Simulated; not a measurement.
# Be, a composed functional: a self-consistent calculation at fixed positions

Program: an electronic-structure code (development build), plane waves with its own PAW datasets. The system is an isolated atom, molecule or cluster in a periodic box.

## Input

Lengths are in Å, energies in eV and positions fractional. Keys for the starting density, mixing and convergence are left out.

```yaml
crystal:
  lattice:
    - [10.285784, 0.0, 0.0]
    - [0.0, 10.925337, 0.0]
    - [0.0, 0.0, 11.195757]
  atoms:
    - { symbol: Be, position: [0.995955, 0.081043, 0.169688] }
kpoints:
  mp_grid: { grid: [1, 1, 1], shift: [0.0, 0.0, 0.0] }
magnetization:
  spin_polarized: false
scf:
  occupations: { method: fermi_dirac }
  lower_state_search: "off"
hamiltonian:
  pseudopotentials: { kind: paw }
  xc: { exchange: r2scan, correlation: pbe }
basis:
  ecutwfc: 500
```

## Result

- Free energy: -89.6043 eV per cell, -89.6043 eV per atom (its zero depends on the PAW datasets)
- Energy extrapolated to zero smearing: -89.6043 eV per cell
- Valence electrons: 2
- k-points at the start of the run: 1
- Spin: not polarised

Electrons near each atom are the smooth valence density's integral over a sphere (radii in Å: Be 1.31). The spheres may overlap, only waves up to 11 Å⁻¹ are summed, and the values aren't ionic charges.

| Atom | Electrons |
|---|---|
| Be 1 | 1.02 |

Long-wave Fourier components of the smooth valence density, as its integral over the cell times exp(-iG·r), in electrons:

| h k l | d, Å | Re | Im |
|---|---|---|---|
| 0 0 1 | 11.196 | 0.86 | -1.55 |
| 0 1 0 | 10.925 | 1.54 | -0.86 |
| 1 0 0 | 10.286 | 1.74 | 0.04 |
| 0 1 1 | 7.819 | -0.01 | -1.57 |
| 0 1 -1 | 7.819 | 1.33 | 0.83 |
| 1 0 1 | 7.574 | 0.78 | -1.33 |
| 1 0 -1 | 7.574 | 0.71 | 1.37 |
| 1 1 0 | 7.489 | 1.36 | -0.71 |
| 1 -1 0 | 7.489 | 1.32 | 0.78 |
| 1 1 1 | 6.225 | 0.03 | -1.37 |
| 1 1 -1 | 6.225 | 1.14 | 0.75 |
| 1 -1 1 | 6.225 | 1.18 | -0.69 |
| 1 -1 -1 | 6.225 | -0.04 | 1.37 |
| 0 0 2 | 5.598 | -0.67 | -1.06 |

This state isn't known to be the ground state.
